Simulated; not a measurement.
# ScMn4Al8, r2SCAN: a self-consistent calculation at fixed positions

Program: an electronic-structure code (development build), plane waves with its own PAW datasets. The cell is strained, with displaced atoms. It was generated, and needn't be a real material.

## Input

Lengths are in Å, energies in eV and positions fractional. Keys for the starting density, mixing and convergence are left out.

```yaml
crystal:
  lattice:
    - [0.072077, 0.036341, 5.031384]
    - [4.353, -4.328116, 2.546654]
    - [4.330143, 4.377337, -2.421754]
  atoms:
    - { symbol: Sc, position: [0.004335, 0.990017, 0.998605] }
    - { symbol: Mn, position: [0.522047, 0.999227, 0.512751] }
    - { symbol: Mn, position: [0.513388, 0.505525, 0.995487] }
    - { symbol: Mn, position: [0.009723, 0.007599, 0.503259] }
    - { symbol: Mn, position: [0.980192, 0.509818, 0.003926] }
    - { symbol: Al, position: [0.488482, 0.781963, 0.784099] }
    - { symbol: Al, position: [0.276968, 0.219185, 0.771047] }
    - { symbol: Al, position: [0.5005, 0.216072, 0.231085] }
    - { symbol: Al, position: [0.738754, 0.79134, 0.222723] }
    - { symbol: Al, position: [0.004554, 0.342842, 0.333509] }
    - { symbol: Al, position: [0.333625, 0.662535, 0.330289] }
    - { symbol: Al, position: [0.010401, 0.663645, 0.692337] }
    - { symbol: Al, position: [0.663997, 0.326192, 0.667961] }
kpoints:
  mp_grid: { grid: [4, 3, 3], shift: [0.0, 0.5, 0.0] }
magnetization:
  spin_polarized: false
scf:
  occupations: { method: fermi_dirac }
  lower_state_search: "off"
hamiltonian:
  pseudopotentials: { kind: paw }
  xc: r2scan
basis:
  ecutwfc: 500
```

## Result

- Free energy: -22082.2322 eV per cell, -1698.6332 eV per atom (its zero depends on the PAW datasets)
- Energy extrapolated to zero smearing: -22082.1036 eV per cell
- Valence electrons: 95
- k-points at the start of the run: 19
- Spin: not polarised

Electrons near each atom are the smooth valence density's integral over a sphere (radii in Å: Sc 1.40, Mn 1.40, Al 1.40). The spheres may overlap, only waves up to 11 Å⁻¹ are summed, and the values aren't ionic charges.

| Atom | Electrons |
|---|---|
| Sc 1 | 9.48 |
| Mn 2 | 14.94 |
| Mn 3 | 14.93 |
| Mn 4 | 14.92 |
| Mn 5 | 14.97 |
| Al 6 | 2.52 |
| Al 7 | 2.46 |
| Al 8 | 2.41 |
| Al 9 | 2.49 |
| Al 10 | 2.25 |
| Al 11 | 2.23 |
| Al 12 | 2.32 |
| Al 13 | 2.34 |

Long-wave Fourier components of the smooth valence density, as its integral over the cell times exp(-iG·r), in electrons:

| h k l | d, Å | Re | Im |
|---|---|---|---|
| 0 0 1 | 6.193 | 6.99 | 1.64 |
| 0 1 0 | 6.125 | 6.96 | 1.28 |
| 1 1 0 | 4.407 | 6.22 | -1.22 |
| 1 0 0 | 4.386 | 6.44 | 3.14 |
| 0 1 -1 | 4.370 | -40.4 | 1.44 |
| 0 1 1 | 4.340 | -40.4 | 3.92 |
| 1 1 -1 | 4.333 | 6.03 | -2.49 |
| 1 0 -1 | 4.299 | 6.25 | 2.88 |
| 1 1 1 | 3.133 | 6.17 | -1.91 |
| 1 0 1 | 3.131 | 6.21 | 0.09 |
| 0 0 2 | 3.097 | 45.2 | -1.76 |
| 1 2 0 | 3.096 | 6.13 | 2.11 |
| 1 2 -1 | 3.075 | 6.09 | 3.50 |
| 1 -1 0 | 3.075 | 6.26 | -1.71 |

This state isn't known to be the ground state.
